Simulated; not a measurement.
# RbMgF3, r2SCAN: a self-consistent calculation at fixed positions

Program: an electronic-structure code (development build), plane waves with its own PAW datasets. The cell is a known structure type with other elements put in, at an estimated volume. It was generated, and needn't be a real material.

## Input

Lengths are in Å, energies in eV and positions fractional. Keys for the starting density, mixing and convergence are left out.

```yaml
crystal:
  lattice:
    - [4.102482, 0.0, 0.0]
    - [0.0, 4.102482, 0.0]
    - [0.0, 0.0, 4.102482]
  atoms:
    - { symbol: Rb, position: [0.5, 0.5, 0.5] }
    - { symbol: Mg, position: [0.0, 0.0, 0.0] }
    - { symbol: F, position: [0.5, 0.0, 0.0] }
    - { symbol: F, position: [0.0, 0.5, 0.0] }
    - { symbol: F, position: [0.0, 0.0, 0.5] }
kpoints:
  mp_grid: { grid: [5, 5, 5], shift: [0.5, 0.5, 0.5] }
magnetization:
  spin_polarized: false
scf:
  occupations: { method: fermi_dirac }
  lower_state_search: "off"
hamiltonian:
  pseudopotentials: { kind: paw }
  xc: r2scan
basis:
  ecutwfc: 500
```

## Result

- Free energy: -7642.6620 eV per cell, -1528.5324 eV per atom (its zero depends on the PAW datasets)
- Energy extrapolated to zero smearing: -7642.6620 eV per cell
- Valence electrons: 40
- k-points at the start of the run: 10
- Spin: not polarised

Electrons near each atom are the smooth valence density's integral over a sphere (radii in Å: Rb 1.40, Mg 1.40, F 0.96). The spheres may overlap, only waves up to 11 Å⁻¹ are summed, and the values aren't ionic charges.

| Atom | Electrons |
|---|---|
| Rb 1 | 7.49 |
| Mg 2 | 9.49 |
| F 3 | 6.77 |
| F 4 | 6.77 |
| F 5 | 6.77 |

Long-wave Fourier components of the smooth valence density, as its integral over the cell times exp(-iG·r), in electrons:

| h k l | d, Å | Re | Im |
|---|---|---|---|
| 0 0 1 | 4.103 | 8.43 | 0.00 |
| 0 1 0 | 4.103 | 8.43 | 0.00 |
| 1 0 0 | 4.103 | 8.43 | 0.00 |
| 0 1 1 | 2.901 | 5.49 | 0.00 |
| 0 1 -1 | 2.901 | 5.49 | 0.00 |
| 1 0 1 | 2.901 | 5.49 | 0.00 |
| 1 0 -1 | 2.901 | 5.49 | 0.00 |
| 1 1 0 | 2.901 | 5.49 | 0.00 |
| 1 -1 0 | 2.901 | 5.49 | 0.00 |
| 1 1 1 | 2.369 | -10.7 | 0.00 |
| 1 1 -1 | 2.369 | -10.7 | 0.00 |
| 1 -1 1 | 2.369 | -10.7 | 0.00 |
| 1 -1 -1 | 2.369 | -10.7 | 0.00 |
| 0 0 2 | 2.051 | 20.3 | 0.00 |

This state isn't known to be the ground state.
